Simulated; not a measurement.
# Bi4O4I4, r2SCAN: a self-consistent calculation at fixed positions

Program: an electronic-structure code (development build), plane waves with its own PAW datasets. The cell is a slab in vacuum. It was generated, and needn't be a real material.

## Input

Lengths are in Å, energies in eV and positions fractional. Keys for the starting density, mixing and convergence are left out.

```yaml
crystal:
  lattice:
    - [4.180475, 0.0, 0.0]
    - [0.016639, 7.358805, 0.0]
    - [0.0, 0.0, 23.67027901]
  atoms:
    - { symbol: Bi, position: [0.469625, 0.136452, 0.37512567] }
    - { symbol: Bi, position: [0.514289, 0.132071, 0.54342462] }
    - { symbol: Bi, position: [0.980321, 0.874574, 0.45074846] }
    - { symbol: Bi, position: [0.036377, 0.889851, 0.63093399] }
    - { symbol: O, position: [0.026023, 0.980683, 0.35963652] }
    - { symbol: O, position: [0.022064, 0.978022, 0.55569879] }
    - { symbol: O, position: [0.531994, 0.004852, 0.44929497] }
    - { symbol: O, position: [0.479074, 0.972275, 0.63850682] }
    - { symbol: I, position: [0.530991, 0.69524, 0.35910012] }
    - { symbol: I, position: [0.50064, 0.695046, 0.55183148] }
    - { symbol: I, position: [0.00775, 0.372959, 0.46142033] }
    - { symbol: I, position: [0.01359, 0.315615, 0.64089988] }
kpoints:
  mp_grid: { grid: [4, 3, 1], shift: [0.0, 0.0, 0.0] }
magnetization:
  spin_polarized: false
scf:
  occupations: { method: fermi_dirac }
  lower_state_search: "off"
hamiltonian:
  pseudopotentials: { kind: paw }
  xc: r2scan
efield:
  axis: 3
  dipole_correction: true
  amplitude: 0.298
basis:
  ecutwfc: 500
```

## Result

- Free energy: -82026.4718 eV per cell, -6835.5393 eV per atom (its zero depends on the PAW datasets)
- Energy extrapolated to zero smearing: -82026.4665 eV per cell
- Valence electrons: 152
- k-points at the start of the run: 7
- Spin: not polarised

Electrons near each atom are the smooth valence density's integral over a sphere (radii in Å: Bi 1.40, O 0.95, I 1.40). The spheres may overlap, only waves up to 11 Å⁻¹ are summed, and the values aren't ionic charges.

| Atom | Electrons |
|---|---|
| Bi 1 | 12.77 |
| Bi 2 | 12.55 |
| Bi 3 | 12.67 |
| Bi 4 | 13.19 |
| O 5 | 5.59 |
| O 6 | 5.82 |
| O 7 | 5.82 |
| O 8 | 5.73 |
| I 9 | 15.11 |
| I 10 | 15.20 |
| I 11 | 15.11 |
| I 12 | 15.09 |

Long-wave Fourier components of the smooth valence density, as its integral over the cell times exp(-iG·r), in electrons:

| h k l | d, Å | Re | Im |
|---|---|---|---|
| 0 0 1 | 23.670 | -121 | 1.30 |
| 0 0 2 | 11.835 | 50.7 | -1.72 |
| 0 0 3 | 7.890 | 14.0 | 1.07 |
| 0 1 0 | 7.359 | 32.1 | 4.38 |
| 0 1 1 | 7.027 | -18.6 | -2.06 |
| 0 1 -1 | 7.027 | -32.2 | -4.38 |
| 0 1 2 | 6.249 | 3.98 | -1.33 |
| 0 1 -2 | 6.249 | 14.7 | 2.33 |
| 0 0 4 | 5.918 | -37.6 | 0.01 |
| 0 1 3 | 5.381 | 2.10 | 4.10 |
| 0 1 -3 | 5.381 | 11.2 | 0.17 |
| 0 0 5 | 4.734 | 19.9 | -0.69 |
| 0 1 4 | 4.612 | 0.77 | -5.57 |
| 0 1 -4 | 4.612 | -29.6 | -1.57 |

This state isn't known to be the ground state.
